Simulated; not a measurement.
# Ge2W, PBE: a self-consistent calculation at fixed positions

Program: an electronic-structure code (development build), plane waves with its own PAW datasets. The cell is strained, with displaced atoms. It was generated, and needn't be a real material.

## Input

Lengths are in Å, energies in eV and positions fractional. Keys for the starting density, mixing and convergence are left out.

```yaml
crystal:
  lattice:
    - [-0.139831, 3.280345, 0.053195]
    - [3.432629, -0.139831, -0.065128]
    - [1.72675, 1.504629, -4.329768]
  atoms:
    - { symbol: Ge, position: [0.286805, 0.342141, 0.338773] }
    - { symbol: Ge, position: [0.662479, 0.673638, 0.625785] }
    - { symbol: W, position: [0.974408, 0.03553, 0.981954] }
kpoints:
  mp_grid: { grid: [6, 6, 4], shift: [0.0, 0.0, 0.5] }
magnetization:
  spin_polarized: false
scf:
  occupations: { method: fermi_dirac }
  lower_state_search: "off"
hamiltonian:
  pseudopotentials: { kind: paw }
  xc: pbe
basis:
  ecutwfc: 420
```

## Result

- Free energy: -18973.9604 eV per cell, -6324.6535 eV per atom (its zero depends on the PAW datasets)
- Energy extrapolated to zero smearing: -18973.9384 eV per cell
- Valence electrons: 42
- k-points at the start of the run: 72
- Spin: not polarised

Electrons near each atom are the smooth valence density's integral over a sphere (radii in Å: Ge 1.40, W 1.40). The spheres may overlap, only waves up to 11 Å⁻¹ are summed, and the values aren't ionic charges.

| Atom | Electrons |
|---|---|
| Ge 1 | 13.18 |
| Ge 2 | 13.19 |
| W 3 | 12.30 |

Long-wave Fourier components of the smooth valence density, as its integral over the cell times exp(-iG·r), in electrons:

| h k l | d, Å | Re | Im |
|---|---|---|---|
| 0 0 1 | 4.320 | -4.07 | -0.43 |
| 0 1 1 | 3.221 | 0.57 | -1.34 |
| 0 1 0 | 3.143 | -2.50 | -1.22 |
| 1 0 0 | 3.089 | 0.07 | 0.02 |
| 1 0 1 | 3.030 | -2.06 | -0.55 |
| 1 -1 0 | 2.468 | 21.8 | 5.63 |
| 1 1 1 | 2.273 | 20.5 | 3.76 |
| 0 1 2 | 2.243 | 19.8 | 2.65 |
| 1 0 -1 | 2.193 | 19.6 | 0.94 |
| 1 -1 -1 | 2.188 | -6.80 | 0.14 |
| 0 1 -1 | 2.166 | 19.3 | -3.92 |
| 0 0 2 | 2.160 | 0.79 | 0.20 |
| 1 0 2 | 2.131 | 18.0 | 7.26 |
| 1 -1 1 | 2.100 | -3.53 | -0.38 |

This state isn't known to be the ground state.
